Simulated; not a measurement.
# Na2Mn2Bi4, a composed functional: a self-consistent calculation at fixed positions

Program: an electronic-structure code (development build), plane waves with its own PAW datasets. The cell is a known structure type with other elements put in, at an estimated volume. It was generated, and needn't be a real material.

## Input

Lengths are in Å, energies in eV and positions fractional. Keys for the starting density, mixing and convergence are left out.

```yaml
crystal:
  lattice:
    - [4.392304, 0.0, 0.0]
    - [0.0, 4.392304, 0.0]
    - [0.0, 0.0, 10.814827]
  atoms:
    - { symbol: Na, position: [0.0, 0.5, 0.724] }
    - { symbol: Na, position: [0.5, 0.0, 0.276] }
    - { symbol: Mn, position: [0.0, 0.0, 0.0] }
    - { symbol: Mn, position: [0.5, 0.5, 0.0] }
    - { symbol: Bi, position: [0.0, 0.0, 0.5] }
    - { symbol: Bi, position: [0.5, 0.5, 0.5] }
    - { symbol: Bi, position: [0.0, 0.5, 0.1615] }
    - { symbol: Bi, position: [0.5, 0.0, 0.8385] }
kpoints:
  mp_grid: { grid: [4, 4, 2], shift: [0.5, 0.5, 0.0] }
magnetization:
  spin_polarized: false
scf:
  occupations: { method: fermi_dirac }
  lower_state_search: "off"
hamiltonian:
  pseudopotentials: { kind: paw }
  xc: { exchange: r2scan, correlation: pbe }
basis:
  ecutwfc: 500
```

## Result

- Free energy: -60416.9788 eV per cell, -7552.1224 eV per atom (its zero depends on the PAW datasets)
- Energy extrapolated to zero smearing: -60416.7996 eV per cell
- Valence electrons: 108
- k-points at the start of the run: 6
- Spin: not polarised

Electrons near each atom are the smooth valence density's integral over a sphere (radii in Å: Na 1.40, Mn 1.40, Bi 1.40). The spheres may overlap, only waves up to 11 Å⁻¹ are summed, and the values aren't ionic charges.

| Atom | Electrons |
|---|---|
| Na 1 | 8.25 |
| Na 2 | 8.25 |
| Mn 3 | 14.13 |
| Mn 4 | 14.13 |
| Bi 5 | 12.88 |
| Bi 6 | 12.88 |
| Bi 7 | 12.92 |
| Bi 8 | 12.92 |

Long-wave Fourier components of the smooth valence density, as its integral over the cell times exp(-iG·r), in electrons:

| h k l | d, Å | Re | Im |
|---|---|---|---|
| 0 0 1 | 10.815 | 12.8 | 0.00 |
| 0 0 2 | 5.407 | 24.8 | 0.00 |
| 0 1 1 | 4.069 | 0.00 | 3.01 |
| 0 1 -1 | 4.069 | 0.00 | -3.01 |
| 1 0 1 | 4.069 | 0.00 | -3.01 |
| 1 0 -1 | 4.069 | 0.00 | 3.01 |
| 0 0 3 | 3.605 | -7.80 | 0.00 |
| 0 1 2 | 3.409 | 0.00 | 20.6 |
| 0 1 -2 | 3.409 | 0.00 | -20.6 |
| 1 0 2 | 3.409 | 0.00 | -20.6 |
| 1 0 -2 | 3.409 | 0.00 | 20.6 |
| 1 1 0 | 3.106 | 7.73 | 0.00 |
| 1 -1 0 | 3.106 | 7.73 | 0.00 |
| 1 1 1 | 2.985 | -1.20 | 0.00 |

This state isn't known to be the ground state.
